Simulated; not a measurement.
# Ni4B4DyC3Y2, r2SCAN: a self-consistent calculation at fixed positions

Program: an electronic-structure code (development build), plane waves with its own PAW datasets. The cell is a crystal's, with a point defect. It was generated, and needn't be a real material.

## Input

Lengths are in Å, energies in eV and positions fractional. Keys for the starting density, mixing and convergence are left out.

```yaml
crystal:
  lattice:
    - [0.021467, 3.486578, -0.00685]
    - [3.601012, 0.021467, -0.005836]
    - [1.832265, 1.778702, -12.821192]
  atoms:
    - { symbol: Ni, position: [0.161585, 0.601331, 0.791647] }
    - { symbol: Ni, position: [0.626325, 0.099318, 0.803145] }
    - { symbol: Ni, position: [0.95229, 0.355977, 0.19679] }
    - { symbol: Ni, position: [0.411677, 0.936461, 0.190063] }
    - { symbol: B, position: [0.154887, 0.134532, 0.700478] }
    - { symbol: B, position: [0.852006, 0.813206, 0.301564] }
    - { symbol: B, position: [0.519256, 0.51167, 0.886666] }
    - { symbol: B, position: [0.473022, 0.431222, 0.098803] }
    - { symbol: Dy, position: [0.062169, 0.973573, 0.996878] }
    - { symbol: C, position: [0.186863, 0.229929, 0.587738] }
    - { symbol: C, position: [0.77581, 0.774535, 0.403596] }
    - { symbol: C, position: [0.503946, 0.505304, 0.998967] }
    - { symbol: "Y", position: [0.245549, 0.362543, 0.403468] }
    - { symbol: "Y", position: [0.662914, 0.686951, 0.604135] }
kpoints:
  mp_grid: { grid: [5, 5, 2], shift: [0.0, 0.0, 0.5] }
magnetization:
  spin_polarized: false
scf:
  occupations: { method: fermi_dirac }
  lower_state_search: standard
hamiltonian:
  pseudopotentials: { kind: paw }
  xc: r2scan
basis:
  ecutwfc: 500
```

## Result

- Free energy: -43100.0234 eV per cell, -3078.5731 eV per atom (its zero depends on the PAW datasets)
- Energy extrapolated to zero smearing: -43099.8272 eV per cell
- Valence electrons: 138
- k-points at the start of the run: 25
- Spin: not polarised

Electrons near each atom are the smooth valence density's integral over a sphere (radii in Å: Ni 1.38, B 1.15, Dy 1.40, C 1.06, Y 1.40). The spheres may overlap, only waves up to 11 Å⁻¹ are summed, and the values aren't ionic charges.

| Atom | Electrons |
|---|---|
| Ni 1 | 18.22 |
| Ni 2 | 18.13 |
| Ni 3 | 18.05 |
| Ni 4 | 18.08 |
| B 5 | 3.40 |
| B 6 | 3.67 |
| B 7 | 3.60 |
| B 8 | 3.87 |
| Dy 9 | 18.04 |
| C 10 | 4.08 |
| C 11 | 4.29 |
| C 12 | 4.63 |
| Y 13 | 9.13 |
| Y 14 | 9.05 |

Long-wave Fourier components of the smooth valence density, as its integral over the cell times exp(-iG·r), in electrons:

| h k l | d, Å | Re | Im |
|---|---|---|---|
| 0 0 1 | 12.815 | 25.2 | 1.48 |
| 0 0 2 | 6.407 | -26.4 | -2.34 |
| 0 0 3 | 4.272 | -25.5 | -3.97 |
| 0 1 1 | 3.567 | 8.56 | -3.92 |
| 0 1 0 | 3.564 | 8.36 | -2.55 |
| 1 0 1 | 3.456 | 4.27 | -11.3 |
| 1 0 0 | 3.453 | 6.14 | -11.5 |
| 0 1 2 | 3.322 | 4.83 | 2.06 |
| 0 1 -1 | 3.314 | 21.4 | 1.80 |
| 1 0 2 | 3.232 | 7.81 | -0.90 |
| 1 0 -1 | 3.224 | 8.42 | -0.21 |
| 0 0 4 | 3.204 | 15.7 | 2.90 |
| 0 1 3 | 2.951 | 4.26 | 13.5 |
| 0 1 -2 | 2.942 | 5.29 | 8.21 |

This state isn't known to be the ground state.
